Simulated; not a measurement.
# Er4As4Te4, a composed functional: a self-consistent calculation at fixed positions

Program: an electronic-structure code (development build), plane waves with its own PAW datasets. The cell is strained, with displaced atoms. It was generated, and needn't be a real material.

## Input

Lengths are in Å, energies in eV and positions fractional. Keys for the starting density, mixing and convergence are left out.

```yaml
crystal:
  lattice:
    - [7.380072, -0.036999, 0.03229]
    - [-0.01991, 3.961868, -0.024356]
    - [0.042293, -0.059284, 9.663486]
  atoms:
    - { symbol: Er, position: [0.233133, 0.248204, 0.341126] }
    - { symbol: Er, position: [0.262673, 0.749275, 0.842017] }
    - { symbol: Er, position: [0.735821, 0.246062, 0.159972] }
    - { symbol: Er, position: [0.766743, 0.754844, 0.659747] }
    - { symbol: As, position: [0.095644, 0.240848, 0.04109] }
    - { symbol: As, position: [0.401675, 0.747194, 0.546218] }
    - { symbol: As, position: [0.595097, 0.250893, 0.461615] }
    - { symbol: As, position: [0.90231, 0.742435, 0.963734] }
    - { symbol: Te, position: [0.082828, 0.248766, 0.650805] }
    - { symbol: Te, position: [0.418835, 0.746224, 0.142712] }
    - { symbol: Te, position: [0.586247, 0.251079, 0.856874] }
    - { symbol: Te, position: [0.920449, 0.738413, 0.353289] }
kpoints:
  mp_grid: { grid: [3, 5, 2], shift: [0.5, 0.0, 0.5] }
magnetization:
  spin_polarized: false
scf:
  occupations: { method: fermi_dirac, width: 0.0813 }
  lower_state_search: "off"
hamiltonian:
  pseudopotentials: { kind: paw }
  xc:
    exchange: { pbe: { weight: 1.0, kappa: 1.088, mu: 0.2178 } }
    correlation: { pbe: { weight: 1.0, beta: 0.0658 } }
basis:
  ecutwfc: 420
```

## Result

- Free energy: -95740.2273 eV per cell, -7978.3523 eV per atom (its zero depends on the PAW datasets)
- Energy extrapolated to zero smearing: -95739.4209 eV per cell
- Valence electrons: 212
- k-points at the start of the run: 15
- Spin: not polarised

Electrons near each atom are the smooth valence density's integral over a sphere (radii in Å: Er 1.40, As 1.40, Te 1.40). The spheres may overlap, only waves up to 11 Å⁻¹ are summed, and the values aren't ionic charges.

| Atom | Electrons |
|---|---|
| Er 1 | 20.05 |
| Er 2 | 20.07 |
| Er 3 | 20.07 |
| Er 4 | 20.06 |
| As 5 | 14.09 |
| As 6 | 14.06 |
| As 7 | 14.06 |
| As 8 | 14.08 |
| Te 9 | 14.24 |
| Te 10 | 14.22 |
| Te 11 | 14.22 |
| Te 12 | 14.23 |

Long-wave Fourier components of the smooth valence density, as its integral over the cell times exp(-iG·r), in electrons:

| h k l | d, Å | Re | Im |
|---|---|---|---|
| 0 0 1 | 9.663 | 1.12 | 0.43 |
| 1 0 0 | 7.380 | 1.09 | 0.04 |
| 1 0 1 | 5.889 | 9.77 | -0.03 |
| 1 0 -1 | 5.840 | 9.02 | 0.85 |
| 0 0 2 | 4.831 | 0.38 | -1.29 |
| 1 0 2 | 4.058 | 25.1 | 0.97 |
| 1 0 -2 | 4.026 | -27.7 | -0.65 |
| 0 1 0 | 3.962 | -0.21 | -0.03 |
| 2 0 0 | 3.690 | -25.9 | -0.66 |
| 0 1 -1 | 3.681 | 31.8 | -0.10 |
| 0 1 1 | 3.650 | -30.9 | 0.68 |
| 1 -1 0 | 3.505 | -0.39 | -0.24 |
| 1 1 0 | 3.476 | 0.42 | -0.04 |
| 2 0 1 | 3.457 | 8.33 | -0.95 |

This state isn't known to be the ground state.
